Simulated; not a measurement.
# BeGdS2, r2SCAN: a self-consistent calculation at fixed positions

Program: an electronic-structure code (development build), plane waves with its own PAW datasets. The cell is a known structure type with other elements put in, then strained and with its atoms displaced. It was generated, and needn't be a real material.

## Input

Lengths are in Å, energies in eV and positions fractional. Keys for the starting density, mixing and convergence are left out.

```yaml
crystal:
  lattice:
    - [1.880225, 3.246147, -0.000199]
    - [-1.88204, 3.247195, 0.004628]
    - [-1.889403, 1.086965, 6.204438]
  atoms:
    - { symbol: Be, position: [0.03944, 0.961238, 0.992812] }
    - { symbol: Gd, position: [0.429122, 0.030401, 0.493786] }
    - { symbol: S, position: [0.29765, 0.480762, 0.739369] }
    - { symbol: S, position: [0.754429, 0.503107, 0.262703] }
kpoints:
  mp_grid: { grid: [6, 6, 3], shift: [0.0, 0.5, 0.5] }
magnetization:
  spin_polarized: false
scf:
  occupations: { method: fermi_dirac }
  lower_state_search: standard
hamiltonian:
  pseudopotentials: { kind: paw }
  xc: r2scan
basis:
  ecutwfc: 500
```

## Result

- Free energy: -11246.8590 eV per cell, -2811.7147 eV per atom (its zero depends on the PAW datasets)
- Energy extrapolated to zero smearing: -11246.8195 eV per cell
- Valence electrons: 32
- k-points at the start of the run: 54
- Spin: not polarised

Electrons near each atom are the smooth valence density's integral over a sphere (radii in Å: Be 1.31, Gd 1.40, S 1.32). The spheres may overlap, only waves up to 11 Å⁻¹ are summed, and the values aren't ionic charges.

| Atom | Electrons |
|---|---|
| Be 1 | 1.06 |
| Gd 2 | 16.22 |
| S 3 | 5.49 |
| S 4 | 5.52 |

Long-wave Fourier components of the smooth valence density, as its integral over the cell times exp(-iG·r), in electrons:

| h k l | d, Å | Re | Im |
|---|---|---|---|
| 0 0 1 | 6.201 | -14.9 | -0.54 |
| 0 1 1 | 3.209 | -9.78 | 1.88 |
| 1 0 0 | 3.205 | -10.5 | -4.82 |
| 1 1 0 | 3.198 | -9.97 | -2.88 |
| 0 0 2 | 3.101 | 5.67 | 0.98 |
| 1 0 -1 | 3.073 | 4.89 | 5.05 |
| 0 1 0 | 3.071 | 5.41 | -2.24 |
| 1 1 1 | 3.067 | 5.18 | 3.84 |
| 0 1 2 | 2.671 | 13.8 | -0.83 |
| 1 0 1 | 2.665 | 12.7 | 3.64 |
| 1 1 -1 | 2.660 | 13.6 | 1.57 |
| 1 0 -2 | 2.451 | -7.04 | -3.37 |
| 1 1 2 | 2.448 | -7.79 | -2.87 |
| 0 1 -1 | 2.447 | -8.29 | 2.02 |

This state isn't known to be the ground state.
